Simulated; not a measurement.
# Li5O6Re, PBE: a self-consistent calculation at fixed positions

Program: an electronic-structure code (development build), plane waves with its own PAW datasets. The cell is strained, with displaced atoms. It was generated, and needn't be a real material.

## Input

Lengths are in Å, energies in eV and positions fractional. Keys for the starting density, mixing and convergence are left out.

```yaml
crystal:
  lattice:
    - [2.44829, 4.403258, -0.001073]
    - [2.540935, -4.45703, -0.065638]
    - [1.775004, -0.053354, -4.693327]
  atoms:
    - { symbol: Li, position: [0.664895, 0.294506, 0.052906] }
    - { symbol: Li, position: [0.330166, 0.641794, 0.028718] }
    - { symbol: Li, position: [0.83539, 0.181434, 0.467461] }
    - { symbol: Li, position: [0.208239, 0.868937, 0.513748] }
    - { symbol: O, position: [0.560303, 0.924766, 0.265254] }
    - { symbol: O, position: [0.034706, 0.38269, 0.754352] }
    - { symbol: O, position: [0.350358, 0.042594, 0.769425] }
    - { symbol: O, position: [0.982643, 0.597756, 0.196561] }
    - { symbol: O, position: [0.790462, 0.738274, 0.777627] }
    - { symbol: O, position: [0.219942, 0.258688, 0.240849] }
    - { symbol: Li, position: [0.494181, 0.507849, 0.494226] }
    - { symbol: Re, position: [0.935306, 0.952263, 0.036046] }
kpoints:
  mp_grid: { grid: [5, 4, 4], shift: [0.5, 0.5, 0.5] }
magnetization:
  spin_polarized: false
scf:
  occupations: { method: fermi_dirac }
  lower_state_search: "off"
hamiltonian:
  pseudopotentials: { kind: paw }
  xc: pbe
basis:
  ecutwfc: 420
```

## Result

- Free energy: -15300.5863 eV per cell, -1275.0489 eV per atom (its zero depends on the PAW datasets)
- Energy extrapolated to zero smearing: -15300.5774 eV per cell
- Valence electrons: 66
- k-points at the start of the run: 40
- Spin: not polarised

Electrons near each atom are the smooth valence density's integral over a sphere (radii in Å: Li 1.40, O 0.95, Re 1.40). The spheres may overlap, only waves up to 11 Å⁻¹ are summed, and the values aren't ionic charges.

| Atom | Electrons |
|---|---|
| Li 1 | 4.34 |
| Li 2 | 4.72 |
| Li 3 | 3.93 |
| Li 4 | 4.35 |
| O 5 | 5.74 |
| O 6 | 5.58 |
| O 7 | 5.67 |
| O 8 | 5.69 |
| O 9 | 5.69 |
| O 10 | 5.68 |
| Li 11 | 3.25 |
| Re 12 | 14.07 |

Long-wave Fourier components of the smooth valence density, as the integral over the cell of the density times exp(-iG·r), in electrons:

| h k l | d, Å | Re | Im |
|---|---|---|---|
| 0 0 1 | 4.669 | 11.7 | -3.74 |
| 1 -1 0 | 4.429 | 5.69 | 1.11 |
| 0 1 0 | 4.137 | 8.97 | 2.69 |
| 1 0 0 | 4.088 | 11.4 | 0.63 |
| 0 1 1 | 3.784 | 5.12 | 2.65 |
| 1 0 1 | 3.710 | 8.60 | 4.58 |
| 1 -1 -1 | 3.236 | 1.99 | -1.28 |
| 1 -1 1 | 3.191 | 10.5 | -0.20 |
| 0 1 -1 | 2.684 | 4.06 | 3.58 |
| 1 0 -1 | 2.684 | 7.23 | 2.30 |
| 1 -2 0 | 2.508 | 0.88 | -3.39 |
| 2 -1 0 | 2.475 | 2.70 | 2.75 |
| 1 1 1 | 2.470 | 6.60 | 4.74 |
| 1 -2 -1 | 2.433 | -7.28 | 1.27 |

This state isn't known to be the ground state.
